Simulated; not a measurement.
# Ba2Al2Ge2H2Li, PBE: a self-consistent calculation at fixed positions

Program: an electronic-structure code (development build), plane waves with its own PAW datasets. The cell is a crystal's, with a point defect. It was generated, and needn't be a real material.

## Input

Lengths are in Å, energies in eV and positions fractional. Keys for the starting density, mixing and convergence are left out.

```yaml
crystal:
  lattice:
    - [6.850508, 3.948633, 0.130228]
    - [-2.311446, 3.997032, -0.053841]
    - [0.110489, -0.010845, 5.411971]
  atoms:
    - { symbol: Ba, position: [0.998079, 0.018046, 0.980791] }
    - { symbol: Ba, position: [0.499349, 0.497616, 0.993012] }
    - { symbol: Al, position: [0.33489, 0.011859, 0.534585] }
    - { symbol: Al, position: [0.829052, 0.504145, 0.553662] }
    - { symbol: Ge, position: [0.167046, 0.496906, 0.454134] }
    - { symbol: Ge, position: [0.667306, 0.010663, 0.460872] }
    - { symbol: H, position: [0.336466, 0.006677, 0.854612] }
    - { symbol: H, position: [0.837196, 0.475912, 0.873794] }
    - { symbol: Li, position: [0.827919, 0.502358, 0.176323] }
kpoints:
  mp_grid: { grid: [3, 4, 4], shift: [0.0, 0.0, 0.5] }
magnetization:
  spin_polarized: false
scf:
  occupations: { method: fermi_dirac }
  lower_state_search: "off"
hamiltonian:
  pseudopotentials: { kind: paw }
  xc: pbe
basis:
  ecutwfc: 420
```

## Result

- Free energy: -21802.2907 eV per cell, -2422.4767 eV per atom (its zero depends on the PAW datasets)
- Energy extrapolated to zero smearing: -21802.2396 eV per cell
- Valence electrons: 59
- k-points at the start of the run: 24
- Spin: not polarised

Electrons near each atom are the smooth valence density's integral over a sphere (radii in Å: Ba 1.40, Al 1.40, Ge 1.40, H 0.66, Li 1.40). The spheres may overlap, only waves up to 11 Å⁻¹ are summed, and the values aren't ionic charges.

| Atom | Electrons |
|---|---|
| Ba 1 | 7.39 |
| Ba 2 | 7.37 |
| Al 3 | 2.03 |
| Al 4 | 2.17 |
| Ge 5 | 12.80 |
| Ge 6 | 12.83 |
| H 7 | 0.67 |
| H 8 | 0.72 |
| Li 9 | 3.24 |

Long-wave Fourier components of the smooth valence density, as its integral over the cell times exp(-iG·r), in electrons:

| h k l | d, Å | Re | Im |
|---|---|---|---|
| 1 0 0 | 7.904 | 1.23 | 2.50 |
| 0 0 1 | 5.409 | -11.5 | -5.27 |
| 0 1 0 | 4.616 | -2.38 | -2.02 |
| 1 0 1 | 4.534 | 1.93 | 0.12 |
| 1 0 -1 | 4.396 | -0.74 | 1.56 |
| 1 -1 0 | 3.988 | -4.30 | 14.4 |
| 1 1 0 | 3.985 | -3.46 | 13.9 |
| 2 0 0 | 3.952 | -4.28 | -13.9 |
| 0 1 -1 | 3.553 | -1.08 | -2.36 |
| 0 1 1 | 3.471 | -1.10 | 2.85 |
| 1 -1 1 | 3.268 | 21.8 | -13.3 |
| 2 0 1 | 3.242 | 12.8 | 21.1 |
| 1 1 -1 | 3.214 | 12.1 | -21.2 |
| 1 1 1 | 3.203 | 21.0 | -14.6 |

This state isn't known to be the ground state.
